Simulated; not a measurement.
# O12Sr4Re2Dy2, BLYP: a self-consistent calculation at fixed positions

Program: an electronic-structure code (development build), plane waves with its own PAW datasets. The cell is strained, with displaced atoms. It was generated, and needn't be a real material.

## Input

Lengths are in Å, energies in eV and positions fractional. Keys for the starting density, mixing and convergence are left out.

```yaml
crystal:
  lattice:
    - [-4.132155, 0.002332, 4.210309]
    - [4.080079, 0.018092, 4.158234]
    - [0.01576, 8.204023, 0.020424]
  atoms:
    - { symbol: O, position: [0.247158, 0.756098, 0.491466] }
    - { symbol: O, position: [0.745614, 0.256121, 0.995332] }
    - { symbol: O, position: [0.010048, 0.991648, 0.255283] }
    - { symbol: O, position: [0.489795, 0.477662, 0.746384] }
    - { symbol: O, position: [0.23297, 0.738502, 0.003836] }
    - { symbol: O, position: [0.760074, 0.251818, 0.496523] }
    - { symbol: O, position: [0.999825, 0.995638, 0.745937] }
    - { symbol: O, position: [0.499804, 0.499021, 0.231145] }
    - { symbol: O, position: [0.233409, 0.255178, 0.006079] }
    - { symbol: O, position: [0.736645, 0.768753, 0.499682] }
    - { symbol: O, position: [0.249213, 0.234194, 0.508531] }
    - { symbol: O, position: [0.7471, 0.741781, 0.978669] }
    - { symbol: Sr, position: [0.999813, 0.49394, 0.276008] }
    - { symbol: Sr, position: [0.491445, 0.003998, 0.732431] }
    - { symbol: Sr, position: [0.022481, 0.502338, 0.743525] }
    - { symbol: Sr, position: [0.507062, 0.983696, 0.243974] }
    - { symbol: Re, position: [0.991708, 0.008367, 0.973174], spin: 2.0 }
    - { symbol: Re, position: [0.485205, 0.477306, 0.490187], spin: 2.0 }
    - { symbol: Dy, position: [0.003575, 0.991427, 0.506752], spin: 5.0 }
    - { symbol: Dy, position: [0.506814, 0.51403, 0.992824], spin: 5.0 }
kpoints:
  mp_grid: { grid: [3, 3, 3], shift: [0.0, 0.5, 0.0] }
magnetization:
  spin_polarized: true
scf:
  occupations: { method: fermi_dirac }
hamiltonian:
  pseudopotentials: { kind: paw }
  xc: blyp
basis:
  ecutwfc: 420
```

## Result

- Free energy: -64116.8423 eV per cell, -3205.8421 eV per atom (its zero depends on the PAW datasets)
- Energy extrapolated to zero smearing: -64116.7291 eV per cell
- Valence electrons: 182
- k-points at the start of the run: 14
- Spin: collinear
- Total spin moment of the cell: about 6.2 μB

Electrons near each atom are the smooth valence density's integral over a sphere (radii in Å: O 0.95, Sr 1.40, Re 1.40, Dy 1.40). The spheres may overlap, only waves up to 11 Å⁻¹ are summed, and the values aren't ionic charges. The spin moments are the program's own, from other spheres that don't overlap.

| Atom | Electrons | Spin moment, μB |
|---|---|---|
| O 1 | 5.76 | -0.01 |
| O 2 | 5.72 | -0.03 |
| O 3 | 5.66 | 0.06 |
| O 4 | 5.72 | 0.00 |
| O 5 | 5.70 | 0.01 |
| O 6 | 5.72 | -0.04 |
| O 7 | 5.86 | -0.04 |
| O 8 | 5.74 | -0.02 |
| O 9 | 5.66 | -0.06 |
| O 10 | 5.68 | 0.02 |
| O 11 | 5.77 | -0.07 |
| O 12 | 5.74 | 0.01 |
| Sr 13 | 7.97 | 0.00 |
| Sr 14 | 7.99 | -0.01 |
| Sr 15 | 7.98 | -0.01 |
| Sr 16 | 7.96 | 0.00 |
| Re 17 | 13.80 | -0.86 |
| Re 18 | 13.61 | -1.17 |
| Dy 19 | 18.92 | 4.96 |
| Dy 20 | 18.84 | 4.97 |

Long-wave Fourier components of the smooth valence density, as its integral over the cell times exp(-iG·r), in electrons:

| h k l | d, Å | Re | Im |
|---|---|---|---|
| 0 0 1 | 8.204 | -2.38 | 3.50 |
| 1 0 0 | 5.898 | 0.93 | -2.00 |
| 0 1 0 | 5.824 | 0.40 | 0.09 |
| 1 0 1 | 4.791 | -10.2 | 5.11 |
| 1 0 -1 | 4.787 | -10.9 | 0.34 |
| 0 1 1 | 4.763 | -10.9 | 3.90 |
| 0 1 -1 | 4.735 | -13.2 | -0.77 |
| 1 1 0 | 4.184 | 46.9 | 1.62 |
| 1 -1 0 | 4.106 | 46.9 | 0.94 |
| 0 0 2 | 4.102 | 46.7 | 4.37 |
| 1 1 1 | 3.735 | -0.49 | -2.60 |
| 1 1 -1 | 3.720 | 3.93 | -4.69 |
| 1 -1 -1 | 3.677 | 1.02 | -0.59 |
| 1 -1 1 | 3.666 | 2.16 | 6.06 |

This state isn't known to be the ground state. An open f shell has many self-consistent states, and a run often ends in a higher one.
